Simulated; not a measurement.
# NaAs6YCs2, r2SCAN: a self-consistent calculation at fixed positions

Program: an electronic-structure code (development build), plane waves with its own PAW datasets. The cell is a known structure type with other elements put in, at an estimated volume. It was generated, and needn't be a real material.

## Input

Lengths are in Å, energies in eV and positions fractional. Keys for the starting density, mixing and convergence are left out.

```yaml
crystal:
  lattice:
    - [0.0, 5.262417, 5.262417]
    - [5.262417, 0.0, 5.262417]
    - [5.262417, 5.262417, 0.0]
  atoms:
    - { symbol: Na, position: [0.5, 0.5, 0.5] }
    - { symbol: As, position: [0.7554, 0.2446, 0.2446] }
    - { symbol: As, position: [0.2446, 0.7554, 0.2446] }
    - { symbol: As, position: [0.2446, 0.7554, 0.7554] }
    - { symbol: As, position: [0.7554, 0.2446, 0.7554] }
    - { symbol: As, position: [0.2446, 0.2446, 0.7554] }
    - { symbol: As, position: [0.7554, 0.7554, 0.2446] }
    - { symbol: "Y", position: [0.0, 0.0, 0.0] }
    - { symbol: Cs, position: [0.25, 0.25, 0.25] }
    - { symbol: Cs, position: [0.75, 0.75, 0.75] }
kpoints:
  mp_grid: { grid: [3, 3, 3], shift: [0.0, 0.0, 0.0] }
magnetization:
  spin_polarized: false
scf:
  occupations: { method: fermi_dirac }
  lower_state_search: "off"
hamiltonian:
  pseudopotentials: { kind: paw }
  xc: r2scan
basis:
  ecutwfc: 500
```

## Result

- Free energy: -45905.0929 eV per cell, -4590.5093 eV per atom (its zero depends on the PAW datasets)
- Energy extrapolated to zero smearing: -45904.9446 eV per cell
- Valence electrons: 128
- k-points at the start of the run: 4
- Spin: not polarised

Electrons near each atom are the smooth valence density's integral over a sphere (radii in Å: Na 1.40, As 1.40, Y 1.40, Cs 1.40). The spheres may overlap, only waves up to 11 Å⁻¹ are summed, and the values aren't ionic charges.

| Atom | Electrons |
|---|---|
| Na 1 | 8.61 |
| As 2 | 13.83 |
| As 3 | 13.83 |
| As 4 | 13.83 |
| As 5 | 13.83 |
| As 6 | 13.83 |
| As 7 | 13.83 |
| Y 8 | 9.49 |
| Cs 9 | 6.75 |
| Cs 10 | 6.75 |

Long-wave Fourier components of the smooth valence density, as its integral over the cell times exp(-iG·r), in electrons:

| h k l | d, Å | Re | Im |
|---|---|---|---|
| 0 0 1 | 6.077 | 3.51 | 0.00 |
| 0 1 0 | 6.077 | 3.51 | 0.00 |
| 1 0 0 | 6.077 | 3.51 | 0.00 |
| 1 1 1 | 6.077 | 3.51 | 0.00 |
| 0 1 1 | 5.262 | 30.1 | 0.00 |
| 1 0 1 | 5.262 | 30.1 | 0.00 |
| 1 1 0 | 5.262 | 30.1 | 0.00 |
| 0 1 -1 | 3.721 | -0.20 | 0.00 |
| 1 0 -1 | 3.721 | -0.20 | 0.00 |
| 1 1 2 | 3.721 | -0.20 | 0.00 |
| 1 2 1 | 3.721 | -0.20 | 0.00 |
| 1 -1 0 | 3.721 | -0.20 | 0.00 |
| 2 1 1 | 3.721 | -0.20 | 0.00 |
| 1 1 -1 | 3.173 | -1.90 | 0.00 |

This state isn't known to be the ground state.
